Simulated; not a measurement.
# Cd8P8, PBE: a self-consistent calculation at fixed positions

Program: an electronic-structure code (development build), plane waves with its own PAW datasets. The cell is a known structure type with other elements put in, at an estimated volume. It was generated, and needn't be a real material.

## Input

Lengths are in Å, energies in eV and positions fractional. Keys for the starting density, mixing and convergence are left out.

```yaml
crystal:
  lattice:
    - [6.072273, 0.0, 0.0]
    - [0.0, 7.744471, 0.0]
    - [0.0, 0.0, 8.00065]
  atoms:
    - { symbol: Cd, position: [0.456, 0.119, 0.872] }
    - { symbol: Cd, position: [0.044, 0.881, 0.372] }
    - { symbol: Cd, position: [0.956, 0.381, 0.128] }
    - { symbol: Cd, position: [0.544, 0.619, 0.628] }
    - { symbol: Cd, position: [0.544, 0.881, 0.128] }
    - { symbol: Cd, position: [0.956, 0.119, 0.628] }
    - { symbol: Cd, position: [0.044, 0.619, 0.872] }
    - { symbol: Cd, position: [0.456, 0.381, 0.372] }
    - { symbol: P, position: [0.136, 0.072, 0.108] }
    - { symbol: P, position: [0.364, 0.928, 0.608] }
    - { symbol: P, position: [0.636, 0.428, 0.892] }
    - { symbol: P, position: [0.864, 0.572, 0.392] }
    - { symbol: P, position: [0.864, 0.928, 0.892] }
    - { symbol: P, position: [0.636, 0.072, 0.392] }
    - { symbol: P, position: [0.364, 0.572, 0.108] }
    - { symbol: P, position: [0.136, 0.428, 0.608] }
kpoints:
  mp_grid: { grid: [3, 3, 3], shift: [0.0, 0.5, 0.0] }
magnetization:
  spin_polarized: false
scf:
  occupations: { method: fermi_dirac }
  lower_state_search: "off"
hamiltonian:
  pseudopotentials: { kind: paw }
  xc: pbe
basis:
  ecutwfc: 420
```

## Result

- Free energy: -72079.8580 eV per cell, -4504.9911 eV per atom (its zero depends on the PAW datasets)
- Energy extrapolated to zero smearing: -72079.8511 eV per cell
- Valence electrons: 200
- k-points at the start of the run: 8
- Spin: not polarised

Electrons near each atom are the smooth valence density's integral over a sphere (radii in Å: Cd 1.40, P 1.39). The spheres may overlap, only waves up to 11 Å⁻¹ are summed, and the values aren't ionic charges.

| Atom | Electrons |
|---|---|
| Cd 1 | 18.73 |
| Cd 2 | 18.73 |
| Cd 3 | 18.73 |
| Cd 4 | 18.73 |
| Cd 5 | 18.73 |
| Cd 6 | 18.73 |
| Cd 7 | 18.73 |
| Cd 8 | 18.73 |
| P 9 | 4.27 |
| P 10 | 4.27 |
| P 11 | 4.27 |
| P 12 | 4.27 |
| P 13 | 4.27 |
| P 14 | 4.27 |
| P 15 | 4.27 |
| P 16 | 4.27 |

Long-wave Fourier components of the smooth valence density, as its integral over the cell times exp(-iG·r), in electrons:

| h k l | d, Å | Re | Im |
|---|---|---|---|
| 1 1 1 | 4.103 | -51.5 | 0.00 |
| 1 1 -1 | 4.103 | -51.5 | 0.00 |
| 1 -1 1 | 4.103 | -51.5 | 0.00 |
| 1 -1 -1 | 4.103 | -51.5 | 0.00 |
| 0 0 2 | 4.000 | 0.15 | 0.00 |
| 0 2 0 | 3.872 | 22.8 | 0.00 |
| 0 2 1 | 3.486 | 75.3 | 0.00 |
| 0 2 -1 | 3.486 | -75.3 | 0.00 |
| 1 0 2 | 3.341 | 18.4 | 0.00 |
| 1 0 -2 | 3.341 | -18.4 | 0.00 |
| 1 1 2 | 3.067 | -75.5 | 0.00 |
| 1 1 -2 | 3.067 | 75.5 | 0.00 |
| 1 -1 2 | 3.067 | 75.5 | 0.00 |
| 1 -1 -2 | 3.067 | -75.5 | 0.00 |

This state isn't known to be the ground state.
